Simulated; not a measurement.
# Cl3, r2SCAN: a self-consistent calculation at fixed positions

Program: an electronic-structure code (development build), plane waves with its own PAW datasets. The system is an isolated atom, molecule or cluster in a periodic box.

## Input

Lengths are in Å, energies in eV and positions fractional. Keys for the starting density, mixing and convergence are left out.

```yaml
crystal:
  lattice:
    - [11.28211, 0.0, 0.0]
    - [0.0, 13.473436, 0.0]
    - [0.0, 0.0, 11.940844]
  atoms:
    - { symbol: Cl, position: [0.458616496, 0.515244173, 0.433316257] }
    - { symbol: Cl, position: [0.541383504, 0.384026891, 0.475241093] }
    - { symbol: Cl, position: [0.461723982, 0.615973109, 0.566683743] }
kpoints:
  mp_grid: { grid: [1, 1, 1], shift: [0.0, 0.0, 0.0] }
magnetization:
  spin_polarized: false
scf:
  occupations: { method: gaussian, width: 0.0366 }
  lower_state_search: "off"
hamiltonian:
  pseudopotentials: { kind: paw }
  xc: r2scan
total_charge: -1
basis:
  ecutwfc: 500
```

## Result

- Free energy: -3252.2119 eV per cell, -1084.0706 eV per atom (its zero depends on the PAW datasets)
- Energy extrapolated to zero smearing: -3252.2119 eV per cell
- Valence electrons: 22
- k-points at the start of the run: 1
- Spin: not polarised

Electrons near each atom are the smooth valence density's integral over a sphere (radii in Å: Cl 1.28). The spheres may overlap, only waves up to 11 Å⁻¹ are summed, and the values aren't ionic charges.

| Atom | Electrons |
|---|---|
| Cl 1 | 6.40 |
| Cl 2 | 6.30 |
| Cl 3 | 6.28 |

Long-wave Fourier components of the smooth valence density, as its integral over the cell times exp(-iG·r), in electrons:

| h k l | d, Å | Re | Im |
|---|---|---|---|
| 0 1 0 | 13.473 | -17.4 | 0.69 |
| 0 0 1 | 11.941 | -19.6 | -0.99 |
| 1 0 0 | 11.282 | -20.1 | -1.63 |
| 0 1 1 | 8.936 | 13.1 | 1.14 |
| 0 1 -1 | 8.936 | 17.8 | -1.64 |
| 1 1 0 | 8.650 | 18.3 | 0.94 |
| 1 -1 0 | 8.650 | 13.5 | 2.23 |
| 1 0 1 | 8.201 | 18.1 | 2.15 |
| 1 0 -1 | 8.201 | 17.6 | 0.38 |
| 1 1 1 | 7.005 | -14.2 | -2.09 |
| 1 1 -1 | 7.005 | -18.4 | 0.05 |
| 1 -1 1 | 7.005 | -14.1 | -2.94 |
| 1 -1 -1 | 7.005 | -9.81 | -0.07 |
| 0 2 0 | 6.737 | 7.25 | -1.20 |

This state isn't known to be the ground state.
